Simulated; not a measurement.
# HgSe, a composed functional: a self-consistent calculation at fixed positions

Program: an electronic-structure code (development build), plane waves with its own PAW datasets. The cell is a known structure type with other elements put in, then strained and with its atoms displaced. It was generated, and needn't be a real material.

## Input

Lengths are in Å, energies in eV and positions fractional. Keys for the starting density, mixing and convergence are left out.

```yaml
crystal:
  lattice:
    - [0.04697, 3.077377, 3.085995]
    - [3.190161, 0.089678, 3.043287]
    - [3.214504, 3.059012, 0.065335]
  atoms:
    - { symbol: Hg, position: [0.941351, 0.989618, 0.085923] }
    - { symbol: Se, position: [0.257791, 0.188004, 0.300649] }
kpoints:
  mp_grid: { grid: [5, 5, 5], shift: [0.5, 0.0, 0.5] }
magnetization:
  spin_polarized: false
scf:
  occupations: { method: cold, width: 0.0277 }
  lower_state_search: "off"
hamiltonian:
  pseudopotentials: { kind: paw }
  xc:
    exchange: { pbe: { weight: 1.0, kappa: 0.486, mu: 0.2061 } }
    correlation: lyp
basis:
  ecutwfc: 420
```

## Result

- Free energy: -19217.1925 eV per cell, -9608.5962 eV per atom (its zero depends on the PAW datasets)
- Energy extrapolated to zero smearing: -19217.1925 eV per cell
- Valence electrons: 36
- k-points at the start of the run: 63
- Spin: not polarised

Electrons near each atom are the smooth valence density's integral over a sphere (radii in Å: Hg 1.40, Se 1.40). The spheres may overlap, only waves up to 11 Å⁻¹ are summed, and the values aren't ionic charges.

| Atom | Electrons |
|---|---|
| Hg 1 | 18.62 |
| Se 2 | 15.06 |

Long-wave Fourier components of the smooth valence density, as its integral over the cell times exp(-iG·r), in electrons:

| h k l | d, Å | Re | Im |
|---|---|---|---|
| 1 1 1 | 3.630 | 13.9 | 10.6 |
| 1 0 0 | 3.559 | 12.6 | -6.93 |
| 0 0 1 | 3.525 | 8.29 | -18.5 |
| 0 1 0 | 3.489 | 18.4 | -10.1 |
| 0 1 1 | 3.178 | 0.35 | -6.78 |
| 1 1 0 | 3.030 | 1.10 | 1.64 |
| 1 0 1 | 3.021 | 2.18 | 1.79 |
| 1 1 2 | 2.215 | 15.4 | -7.95 |
| 1 2 1 | 2.201 | 16.7 | 3.02 |
| 1 0 -1 | 2.186 | 13.6 | 9.29 |
| 2 1 1 | 2.179 | 17.0 | 2.09 |
| 1 -1 0 | 2.165 | 16.0 | -0.91 |
| 0 1 -1 | 2.103 | 13.1 | 10.1 |
| 1 2 2 | 1.922 | 6.74 | -11.4 |

This state isn't known to be the ground state.
